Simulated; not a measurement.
# Ir5RhHf2, a composed functional: a self-consistent calculation at fixed positions

Program: an electronic-structure code (development build), plane waves with its own PAW datasets. The cell is a crystal's, with a point defect. It was generated, and needn't be a real material.

## Input

Lengths are in Å, energies in eV and positions fractional. Keys for the starting density, mixing and convergence are left out.

```yaml
crystal:
  lattice:
    - [7.928059, -0.016566, -0.055982]
    - [-0.008283, 3.954288, -0.062548]
    - [-0.027991, -0.062548, 3.92746]
  atoms:
    - { symbol: Ir, position: [0.005557, 0.479143, 0.503278] }
    - { symbol: Rh, position: [0.496014, 0.485339, 0.504176] }
    - { symbol: Ir, position: [0.258562, 0.978222, 0.49421] }
    - { symbol: Ir, position: [0.751062, 0.007157, 0.50742] }
    - { symbol: Ir, position: [0.247956, 0.517228, 0.979046] }
    - { symbol: Ir, position: [0.744371, 0.493147, 0.000957] }
    - { symbol: Hf, position: [0.995488, 0.991421, 0.998522] }
    - { symbol: Hf, position: [0.512076, 0.006224, 0.007425] }
kpoints:
  mp_grid: { grid: [3, 5, 5], shift: [0.5, 0.5, 0.5] }
magnetization:
  spin_polarized: false
scf:
  occupations: { method: fermi_dirac }
  lower_state_search: "off"
hamiltonian:
  pseudopotentials: { kind: paw }
  xc: { exchange: { rpbe: 0.66, rpw86: 0.34 }, correlation: lyp }
basis:
  ecutwfc: 420
```

## Result

- Free energy: -97690.1710 eV per cell, -12211.2714 eV per atom (its zero depends on the PAW datasets)
- Energy extrapolated to zero smearing: -97690.0689 eV per cell
- Valence electrons: 154
- k-points at the start of the run: 38
- Spin: not polarised

Electrons near each atom are the smooth valence density's integral over a sphere (radii in Å: Ir 1.40, Rh 1.40, Hf 1.40). The spheres may overlap, only waves up to 11 Å⁻¹ are summed, and the values aren't ionic charges.

| Atom | Electrons |
|---|---|
| Ir 1 | 16.17 |
| Rh 2 | 16.53 |
| Ir 3 | 16.15 |
| Ir 4 | 16.21 |
| Ir 5 | 16.16 |
| Ir 6 | 16.20 |
| Hf 7 | 24.32 |
| Hf 8 | 24.34 |

Long-wave Fourier components of the smooth valence density, as its integral over the cell times exp(-iG·r), in electrons:

| h k l | d, Å | Re | Im |
|---|---|---|---|
| 1 0 0 | 7.927 | -1.21 | 1.60 |
| 2 0 0 | 3.964 | 16.1 | -1.85 |
| 0 1 0 | 3.953 | 15.3 | -0.58 |
| 0 0 1 | 3.926 | 15.1 | 1.50 |
| 1 -1 0 | 3.544 | -3.34 | 1.42 |
| 1 0 -1 | 3.538 | 0.27 | 1.74 |
| 1 1 0 | 3.531 | 4.20 | 4.09 |
| 1 0 1 | 3.498 | 1.67 | 3.80 |
| 0 1 -1 | 2.831 | 15.6 | 4.32 |
| 2 0 -1 | 2.809 | 13.7 | -2.05 |
| 2 -1 0 | 2.805 | 14.1 | 3.95 |
| 2 1 0 | 2.793 | 13.4 | -2.77 |
| 2 0 1 | 2.769 | 13.5 | -4.82 |
| 0 1 1 | 2.742 | 15.4 | 0.01 |

This state isn't known to be the ground state.
